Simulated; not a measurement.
# O3PdTl2, r2SCAN: a self-consistent calculation at fixed positions

Program: an electronic-structure code (development build), plane waves with its own PAW datasets. The cell is a known structure type with other elements put in, at an estimated volume. It was generated, and needn't be a real material.

## Input

Lengths are in Å, energies in eV and positions fractional. Keys for the starting density, mixing and convergence are left out.

```yaml
crystal:
  lattice:
    - [0.0, 3.48638836, 0.0]
    - [3.92575845, 0.0, 0.0]
    - [1.96287922, 1.74319468, -6.32800675]
  atoms:
    - { symbol: O, position: [0.0, 0.5, 0.0] }
    - { symbol: Pd, position: [0.0, 0.0, 0.0] }
    - { symbol: O, position: [0.161, 0.161, 0.678] }
    - { symbol: O, position: [0.839, 0.839, 0.322] }
    - { symbol: Tl, position: [0.353, 0.353, 0.294] }
    - { symbol: Tl, position: [0.647, 0.647, 0.706] }
kpoints:
  mp_grid: { grid: [5, 5, 3], shift: [0.5, 0.0, 0.5] }
magnetization:
  spin_polarized: false
scf:
  occupations: { method: fermi_dirac, width: 0.0102 }
  lower_state_search: "off"
hamiltonian:
  pseudopotentials: { kind: paw }
  xc: r2scan
basis:
  ecutwfc: 500
```

## Result

- Free energy: -31603.4135 eV per cell, -5267.2356 eV per atom (its zero depends on the PAW datasets)
- Energy extrapolated to zero smearing: -31603.4131 eV per cell
- Valence electrons: 62
- k-points at the start of the run: 38
- Spin: not polarised

Electrons near each atom are the smooth valence density's integral over a sphere (radii in Å: O 0.95, Pd 1.40, Tl 1.40). The spheres may overlap, only waves up to 11 Å⁻¹ are summed, and the values aren't ionic charges.

| Atom | Electrons |
|---|---|
| O 1 | 5.69 |
| Pd 2 | 17.73 |
| O 3 | 5.55 |
| O 4 | 5.55 |
| Tl 5 | 11.14 |
| Tl 6 | 11.14 |

Long-wave Fourier components of the smooth valence density, as its integral over the cell times exp(-iG·r), in electrons:

| h k l | d, Å | Re | Im |
|---|---|---|---|
| 0 0 1 | 6.328 | 10.8 | 0.00 |
| 0 1 0 | 3.749 | 3.58 | 0.00 |
| 0 1 1 | 3.749 | 3.58 | 0.00 |
| 1 0 0 | 3.361 | 12.9 | 0.00 |
| 1 0 1 | 3.361 | 12.9 | 0.00 |
| 0 0 2 | 3.164 | -1.48 | 0.00 |
| 0 1 2 | 2.874 | 10.6 | 0.00 |
| 0 1 -1 | 2.874 | 10.6 | 0.00 |
| 1 0 2 | 2.687 | 17.8 | 0.00 |
| 1 0 -1 | 2.687 | 17.8 | 0.00 |
| 1 1 1 | 2.607 | 26.0 | 0.00 |
| 1 -1 0 | 2.607 | 26.0 | 0.00 |
| 1 1 0 | 2.410 | -0.47 | 0.00 |
| 1 1 2 | 2.410 | -0.47 | 0.00 |

This state isn't known to be the ground state.
